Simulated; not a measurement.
# Os3Tb3Ga9, r2SCAN: a self-consistent calculation at fixed positions

Program: an electronic-structure code (development build), plane waves with its own PAW datasets. The cell is strained, with displaced atoms. It was generated, and needn't be a real material.

## Input

Lengths are in Å, energies in eV and positions fractional. Keys for the starting density, mixing and convergence are left out.

```yaml
crystal:
  lattice:
    - [6.249946, 0.086577, 0.045466]
    - [0.086577, 6.420847, 0.117798]
    - [0.045466, 0.117798, 6.419137]
  atoms:
    - { symbol: Os, position: [0.993417, 0.507909, 0.491407] }
    - { symbol: Os, position: [0.494949, 0.006797, 0.493797] }
    - { symbol: Os, position: [0.503253, 0.502665, 0.985752] }
    - { symbol: Tb, position: [0.496517, 0.998649, 0.003459] }
    - { symbol: Tb, position: [0.996655, 0.499546, 0.006973] }
    - { symbol: Tb, position: [0.001593, 0.001344, 0.49631] }
    - { symbol: Ga, position: [0.990927, 0.002159, 0.999391] }
    - { symbol: Ga, position: [0.28823, 0.298609, 0.283364] }
    - { symbol: Ga, position: [0.710889, 0.288713, 0.28994] }
    - { symbol: Ga, position: [0.720604, 0.704947, 0.288836] }
    - { symbol: Ga, position: [0.298307, 0.699029, 0.288538] }
    - { symbol: Ga, position: [0.285965, 0.712545, 0.705491] }
    - { symbol: Ga, position: [0.713945, 0.711965, 0.699429] }
    - { symbol: Ga, position: [0.700776, 0.293073, 0.712766] }
    - { symbol: Ga, position: [0.304555, 0.298912, 0.702818] }
kpoints:
  mp_grid: { grid: [3, 3, 3], shift: [0.5, 0.0, 0.0] }
magnetization:
  spin_polarized: false
scf:
  occupations: { method: fermi_dirac }
  lower_state_search: standard
hamiltonian:
  pseudopotentials: { kind: paw }
  xc: r2scan
basis:
  ecutwfc: 500
```

## Result

- Free energy: -98166.5168 eV per cell, -6544.4345 eV per atom (its zero depends on the PAW datasets)
- Energy extrapolated to zero smearing: -98166.3437 eV per cell
- Valence electrons: 222
- k-points at the start of the run: 14
- Spin: not polarised

Electrons near each atom are the smooth valence density's integral over a sphere (radii in Å: Os 1.40, Tb 1.40, Ga 1.40). The spheres may overlap, only waves up to 11 Å⁻¹ are summed, and the values aren't ionic charges.

| Atom | Electrons |
|---|---|
| Os 1 | 15.06 |
| Os 2 | 15.01 |
| Os 3 | 15.05 |
| Tb 4 | 16.87 |
| Tb 5 | 16.93 |
| Tb 6 | 16.89 |
| Ga 7 | 11.91 |
| Ga 8 | 12.40 |
| Ga 9 | 12.34 |
| Ga 10 | 12.40 |
| Ga 11 | 12.35 |
| Ga 12 | 12.32 |
| Ga 13 | 12.40 |
| Ga 14 | 12.38 |
| Ga 15 | 12.36 |

Long-wave Fourier components of the smooth valence density, as its integral over the cell times exp(-iG·r), in electrons:

| h k l | d, Å | Re | Im |
|---|---|---|---|
| 0 1 0 | 6.416 | -11.3 | 0.27 |
| 0 0 1 | 6.415 | -9.82 | -2.05 |
| 1 0 0 | 6.248 | -9.78 | 1.36 |
| 0 1 1 | 4.621 | -10.9 | -0.56 |
| 1 1 0 | 4.538 | -10.4 | 2.32 |
| 1 0 1 | 4.507 | -10.7 | -2.55 |
| 0 1 -1 | 4.456 | -9.98 | -1.03 |
| 1 0 -1 | 4.446 | -10.6 | 3.68 |
| 1 -1 0 | 4.417 | -10.1 | -2.57 |
| 1 1 1 | 3.768 | 1.06 | 2.35 |
| 1 -1 -1 | 3.665 | -1.31 | 0.21 |
| 1 1 -1 | 3.644 | 3.15 | -4.66 |
| 1 -1 1 | 3.612 | 3.01 | 4.06 |
| 0 2 0 | 3.208 | 10.9 | -1.52 |

This state isn't known to be the ground state.
